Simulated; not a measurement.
# O10Cu2V2, r2SCAN: a self-consistent calculation at fixed positions

Program: an electronic-structure code (development build), plane waves with its own PAW datasets. The cell is a known structure type with other elements put in, at an estimated volume. It was generated, and needn't be a real material.

## Input

Lengths are in Å, energies in eV and positions fractional. Keys for the starting density, mixing and convergence are left out.

```yaml
crystal:
  lattice:
    - [6.60923268, 0.0, 0.0]
    - [0.0, 6.60923268, 0.0]
    - [0.0, 0.0, 4.26552426]
  atoms:
    - { symbol: O, position: [0.25, 0.25, 0.2327] }
    - { symbol: O, position: [0.75, 0.75, 0.7673] }
    - { symbol: O, position: [0.7034, 0.4623, 0.2597] }
    - { symbol: O, position: [0.0377, 0.7034, 0.2597] }
    - { symbol: O, position: [0.7966, 0.0377, 0.2597] }
    - { symbol: O, position: [0.4623, 0.7966, 0.2597] }
    - { symbol: O, position: [0.2966, 0.5377, 0.7403] }
    - { symbol: O, position: [0.9623, 0.2966, 0.7403] }
    - { symbol: O, position: [0.2034, 0.9623, 0.7403] }
    - { symbol: O, position: [0.5377, 0.2034, 0.7403] }
    - { symbol: Cu, position: [0.25, 0.75, 0.5] }
    - { symbol: Cu, position: [0.75, 0.25, 0.5] }
    - { symbol: V, position: [0.25, 0.25, 0.8395] }
    - { symbol: V, position: [0.75, 0.75, 0.1605] }
kpoints:
  mp_grid: { grid: [3, 3, 4], shift: [0.5, 0.5, 0.0] }
magnetization:
  spin_polarized: false
scf:
  occupations: { method: fermi_dirac }
  lower_state_search: "off"
hamiltonian:
  pseudopotentials: { kind: paw }
  xc: r2scan
basis:
  ecutwfc: 500
```

## Result

- Free energy: -24766.9605 eV per cell, -1769.0686 eV per atom (its zero depends on the PAW datasets)
- Energy extrapolated to zero smearing: -24766.7388 eV per cell
- Valence electrons: 124
- k-points at the start of the run: 9
- Spin: not polarised

Electrons near each atom are the smooth valence density's integral over a sphere (radii in Å: O 0.95, Cu 1.40, V 1.40). The spheres may overlap, only waves up to 11 Å⁻¹ are summed, and the values aren't ionic charges.

| Atom | Electrons |
|---|---|
| O 1 | 5.58 |
| O 2 | 5.58 |
| O 3 | 5.54 |
| O 4 | 5.54 |
| O 5 | 5.54 |
| O 6 | 5.54 |
| O 7 | 5.54 |
| O 8 | 5.54 |
| O 9 | 5.54 |
| O 10 | 5.54 |
| Cu 11 | 20.21 |
| Cu 12 | 20.21 |
| V 13 | 13.24 |
| V 14 | 13.24 |

Long-wave Fourier components of the smooth valence density, as its integral over the cell times exp(-iG·r), in electrons:

| h k l | d, Å | Re | Im |
|---|---|---|---|
| 1 1 0 | 4.673 | 11.5 | 0.00 |
| 1 -1 0 | 4.673 | -11.5 | 0.00 |
| 0 0 1 | 4.266 | -23.0 | 0.00 |
| 0 1 1 | 3.584 | 19.5 | 0.00 |
| 0 1 -1 | 3.584 | -19.5 | 0.00 |
| 1 0 1 | 3.584 | 19.5 | 0.00 |
| 1 0 -1 | 3.584 | -19.5 | 0.00 |
| 0 2 0 | 3.305 | -55.1 | 0.00 |
| 2 0 0 | 3.305 | -55.1 | 0.00 |
| 1 1 1 | 3.151 | -39.5 | 0.00 |
| 1 1 -1 | 3.151 | -39.5 | 0.00 |
| 1 -1 1 | 3.151 | 39.5 | 0.00 |
| 1 -1 -1 | 3.151 | 39.5 | 0.00 |
| 0 2 1 | 2.612 | 17.8 | 0.00 |

This state isn't known to be the ground state.
